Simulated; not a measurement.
# LaO2, LDA: a self-consistent calculation at fixed positions

Program: an electronic-structure code (development build), plane waves with its own PAW datasets. The cell is a known structure type with other elements put in, at an estimated volume, with no exact symmetry. It was generated, and needn't be a real material.

## Input

Lengths are in Å, energies in eV and positions fractional. Keys for the starting density, mixing and convergence are left out.

```yaml
crystal:
  lattice:
    - [-0.01323303, 2.97937357, 2.8931563]
    - [2.91733661, 0.04577801, 2.83414527]
    - [2.86894189, 2.87196681, 0.09417273]
  atoms:
    - { symbol: La, position: [0.013667, 0.028926, 0.027162] }
    - { symbol: O, position: [0.310264, 0.160841, 0.301495] }
    - { symbol: O, position: [0.78871, 0.840646, 0.757591] }
kpoints:
  mp_grid: { grid: [5, 6, 6], shift: [0.0, 0.0, 0.0] }
magnetization:
  spin_polarized: false
scf:
  occupations: { method: methfessel_paxton, width: 0.0582 }
  lower_state_search: "off"
hamiltonian:
  pseudopotentials: { kind: paw }
  xc: lda
basis:
  ecutwfc: 420
```

## Result

- Free energy: -7189.1035 eV per cell, -2396.3678 eV per atom (its zero depends on the PAW datasets)
- Energy extrapolated to zero smearing: -7189.1033 eV per cell
- Valence electrons: 23
- k-points at the start of the run: 92
- Spin: not polarised

Electrons near each atom are the smooth valence density's integral over a sphere (radii in Å: La 1.40, O 0.95). The spheres may overlap, only waves up to 11 Å⁻¹ are summed, and the values aren't ionic charges.

| Atom | Electrons |
|---|---|
| La 1 | 8.31 |
| O 2 | 5.54 |
| O 3 | 5.54 |

Long-wave Fourier components of the smooth valence density, as its integral over the cell times exp(-iG·r), in electrons:

| h k l | d, Å | Re | Im |
|---|---|---|---|
| 1 0 0 | 3.385 | 4.25 | -0.23 |
| 1 1 1 | 3.366 | 1.43 | -0.44 |
| 0 1 0 | 3.292 | 9.76 | -0.88 |
| 0 0 1 | 3.220 | 3.23 | -0.53 |
| 1 0 1 | 2.899 | -3.81 | 3.11 |
| 0 1 1 | 2.899 | -4.26 | 0.18 |
| 1 1 0 | 2.813 | -3.68 | 1.39 |
| 2 1 1 | 2.075 | 5.57 | -5.21 |
| 1 -1 0 | 2.073 | 6.43 | -1.35 |
| 1 2 1 | 2.032 | 4.47 | -2.67 |
| 1 1 2 | 2.028 | 5.81 | -4.62 |
| 1 0 -1 | 2.006 | 7.44 | -0.64 |
| 0 1 -1 | 1.967 | 5.68 | 0.78 |
| 2 0 1 | 1.779 | 1.67 | -1.24 |

This state isn't known to be the ground state.
